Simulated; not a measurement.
# EuSi6, r2SCAN: a self-consistent calculation at fixed positions

Program: an electronic-structure code (development build), plane waves with its own PAW datasets. The system is an isolated atom, molecule or cluster in a periodic box.

## Input

Lengths are in Å, energies in eV and positions fractional. Keys for the starting density, mixing and convergence are left out.

```yaml
crystal:
  lattice:
    - [14.36364, 0.0, 0.0]
    - [0.0, 14.36364, 0.0]
    - [0.0, 0.0, 14.36364]
  atoms:
    - { symbol: Eu, position: [0.5, 0.5, 0.5] }
    - { symbol: Si, position: [0.358168888, 0.641831112, 0.420470974] }
    - { symbol: Si, position: [0.641831112, 0.641831112, 0.579529026] }
    - { symbol: Si, position: [0.641831112, 0.641831112, 0.420470974] }
    - { symbol: Si, position: [0.358168888, 0.358168888, 0.579529026] }
    - { symbol: Si, position: [0.358168888, 0.641831112, 0.579529026] }
    - { symbol: Si, position: [0.641831112, 0.358168888, 0.420470974] }
kpoints:
  mp_grid: { grid: [1, 1, 1], shift: [0.0, 0.0, 0.0] }
magnetization:
  spin_polarized: false
scf:
  occupations: { method: fermi_dirac, width: 0.0864 }
hamiltonian:
  pseudopotentials: { kind: paw }
  xc: r2scan
basis:
  ecutwfc: 500
```

## Result

- Free energy: -12589.7947 eV per cell, -1798.5421 eV per atom (its zero depends on the PAW datasets)
- Energy extrapolated to zero smearing: -12589.5766 eV per cell
- Valence electrons: 41
- k-points at the start of the run: 1 (the crystal's symmetry wasn't imposed)
- Spin: not polarised

Electrons near each atom are the smooth valence density's integral over a sphere (radii in Å: Eu 1.40, Si 1.40). The spheres may overlap, only waves up to 11 Å⁻¹ are summed, and the values aren't ionic charges.

| Atom | Electrons |
|---|---|
| Eu 1 | 14.66 |
| Si 2 | 2.93 |
| Si 3 | 2.93 |
| Si 4 | 2.93 |
| Si 5 | 2.59 |
| Si 6 | 2.92 |
| Si 7 | 2.59 |

Long-wave Fourier components of the smooth valence density, as its integral over the cell times exp(-iG·r), in electrons:

| h k l | d, Å | Re | Im |
|---|---|---|---|
| 0 0 1 | 14.364 | -36.2 | 0.00 |
| 0 1 0 | 14.364 | -30.6 | 6.07 |
| 1 0 0 | 14.364 | -30.6 | 0.00 |
| 0 1 1 | 10.157 | 27.6 | -4.99 |
| 0 1 -1 | 10.157 | 27.6 | -4.98 |
| 1 0 1 | 10.157 | 30.2 | 0.00 |
| 1 0 -1 | 10.157 | 24.9 | 0.00 |
| 1 1 0 | 10.157 | 24.2 | -3.63 |
| 1 -1 0 | 10.157 | 24.3 | 3.64 |
| 1 1 1 | 8.293 | -23.9 | 1.04 |
| 1 1 -1 | 8.293 | -20.7 | 4.90 |
| 1 -1 1 | 8.293 | -23.9 | -1.04 |
| 1 -1 -1 | 8.293 | -20.7 | -4.91 |
| 0 0 2 | 7.182 | 25.2 | 0.00 |

This state isn't known to be the ground state.
